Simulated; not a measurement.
# InHgK2Se4, r2SCAN: a self-consistent calculation at fixed positions

Program: an electronic-structure code (development build), plane waves with its own PAW datasets. The cell is a known structure type with other elements put in, then strained and with its atoms displaced. It was generated, and needn't be a real material.

## Input

Lengths are in Å, energies in eV and positions fractional. Keys for the starting density, mixing and convergence are left out.

```yaml
crystal:
  lattice:
    - [-3.967906, 4.229071, 3.340904]
    - [4.05955, -4.279543, 3.50589]
    - [3.956854, 4.268491, -3.399499]
  atoms:
    - { symbol: In, position: [0.494303, 0.486556, 0.013114] }
    - { symbol: Hg, position: [0.997171, 0.0149, 0.014392] }
    - { symbol: K, position: [0.498247, 0.999101, 0.496047] }
    - { symbol: K, position: [0.995536, 0.513705, 0.525223] }
    - { symbol: Se, position: [0.584121, 0.566276, 0.668986] }
    - { symbol: Se, position: [0.421263, 0.085773, 0.977882] }
    - { symbol: Se, position: [0.909764, 0.904004, 0.326346] }
    - { symbol: Se, position: [0.079763, 0.434751, 0.99149] }
kpoints:
  mp_grid: { grid: [4, 4, 3], shift: [0.0, 0.0, 0.0] }
magnetization:
  spin_polarized: false
scf:
  occupations: { method: tetrahedron }
  lower_state_search: "off"
hamiltonian:
  pseudopotentials: { kind: paw }
  xc: r2scan
basis:
  ecutwfc: 500
```

## Result

- Free energy: -44443.1748 eV per cell, -5555.3969 eV per atom (its zero depends on the PAW datasets)
- Valence electrons: 115
- k-points at the start of the run: 26
- Spin: not polarised

Electrons near each atom are the smooth valence density's integral over a sphere (radii in Å: In 1.40, Hg 1.40, K 1.40, Se 1.40). The spheres may overlap, only waves up to 11 Å⁻¹ are summed, and the values aren't ionic charges.

| Atom | Electrons |
|---|---|
| In 1 | 11.54 |
| Hg 2 | 18.62 |
| K 3 | 7.82 |
| K 4 | 7.84 |
| Se 5 | 14.97 |
| Se 6 | 15.04 |
| Se 7 | 15.03 |
| Se 8 | 14.97 |

Long-wave Fourier components of the smooth valence density, as its integral over the cell times exp(-iG·r), in electrons:

| h k l | d, Å | Re | Im |
|---|---|---|---|
| 1 -1 0 | 5.837 | 25.9 | -2.60 |
| 0 0 1 | 5.823 | 28.4 | 1.12 |
| 0 1 -1 | 5.368 | 3.14 | 0.17 |
| 1 0 0 | 5.294 | 6.06 | 1.24 |
| 0 1 0 | 5.274 | 4.26 | -0.98 |
| 1 0 -1 | 5.138 | 5.18 | 1.04 |
| 1 -1 1 | 4.248 | 12.6 | -2.45 |
| 1 -1 -1 | 4.007 | 8.00 | 6.53 |
| 1 1 -1 | 3.422 | -13.8 | 3.94 |
| 1 -2 1 | 3.329 | 8.56 | -32.5 |
| 0 1 -2 | 3.289 | 4.01 | -37.2 |
| 1 0 1 | 3.289 | 7.19 | -34.6 |
| 2 -1 0 | 3.259 | 4.58 | 36.6 |
| 1 -2 0 | 3.246 | 6.07 | -28.0 |

This state isn't known to be the ground state.
